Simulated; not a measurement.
# Gd4Cd2Sn2, a composed functional: a self-consistent calculation at fixed positions

Program: an electronic-structure code (development build), plane waves with its own PAW datasets. The cell is a known structure type with other elements put in, then strained and with its atoms displaced. It was generated, and needn't be a real material.

## Input

Lengths are in Å, energies in eV and positions fractional. Keys for the starting density, mixing and convergence are left out.

```yaml
crystal:
  lattice:
    - [5.207637, -0.026609, 0.043066]
    - [-2.626862, 4.566338, -0.006272]
    - [0.087263, 0.035707, 10.828618]
  atoms:
    - { symbol: Gd, position: [0.34785, 0.742305, 0.41607] }
    - { symbol: Gd, position: [0.590094, 0.329455, 0.921296] }
    - { symbol: Gd, position: [0.262052, 0.662725, 0.073996] }
    - { symbol: Gd, position: [0.603892, 0.283327, 0.588514] }
    - { symbol: Cd, position: [0.953432, 0.967575, 0.247298] }
    - { symbol: Cd, position: [0.963025, 0.008655, 0.73133] }
    - { symbol: Sn, position: [0.253794, 0.683407, 0.737744] }
    - { symbol: Sn, position: [0.665053, 0.316891, 0.28199] }
kpoints:
  mp_grid: { grid: [4, 4, 2], shift: [0.5, 0.5, 0.0] }
magnetization:
  spin_polarized: false
scf:
  occupations: { method: fermi_dirac }
  lower_state_search: standard
hamiltonian:
  pseudopotentials: { kind: paw }
  xc: { exchange: r2scan, correlation: pbesol }
basis:
  ecutwfc: 500
```

## Result

- Free energy: -66049.5559 eV per cell, -8256.1945 eV per atom (its zero depends on the PAW datasets)
- Energy extrapolated to zero smearing: -66049.4046 eV per cell
- Valence electrons: 140
- k-points at the start of the run: 16
- Spin: not polarised

Electrons near each atom are the smooth valence density's integral over a sphere (radii in Å: Gd 1.40, Cd 1.40, Sn 1.40). The spheres may overlap, only waves up to 11 Å⁻¹ are summed, and the values aren't ionic charges.

| Atom | Electrons |
|---|---|
| Gd 1 | 15.89 |
| Gd 2 | 15.84 |
| Gd 3 | 15.84 |
| Gd 4 | 15.89 |
| Cd 5 | 18.70 |
| Cd 6 | 18.72 |
| Sn 7 | 12.29 |
| Sn 8 | 12.30 |

Long-wave Fourier components of the smooth valence density, as its integral over the cell times exp(-iG·r), in electrons:

| h k l | d, Å | Re | Im |
|---|---|---|---|
| 0 0 1 | 10.827 | -4.60 | 0.97 |
| 0 0 2 | 5.414 | -25.9 | -1.81 |
| 0 1 0 | 4.553 | 6.98 | 2.38 |
| 1 -1 0 | 4.540 | -12.4 | -7.68 |
| 1 0 0 | 4.500 | -5.03 | -2.05 |
| 0 1 1 | 4.207 | 0.04 | -0.12 |
| 1 -1 1 | 4.203 | 8.11 | 1.71 |
| 0 1 -1 | 4.187 | -18.6 | 1.72 |
| 1 0 1 | 4.182 | 5.61 | -5.83 |
| 1 -1 -1 | 4.171 | -0.21 | -3.15 |
| 1 0 -1 | 4.130 | 3.15 | -2.88 |
| 0 0 3 | 3.609 | 16.4 | -0.47 |
| 1 -1 2 | 3.498 | -24.1 | -6.92 |
| 0 1 2 | 3.496 | -29.0 | -4.67 |

This state isn't known to be the ground state.
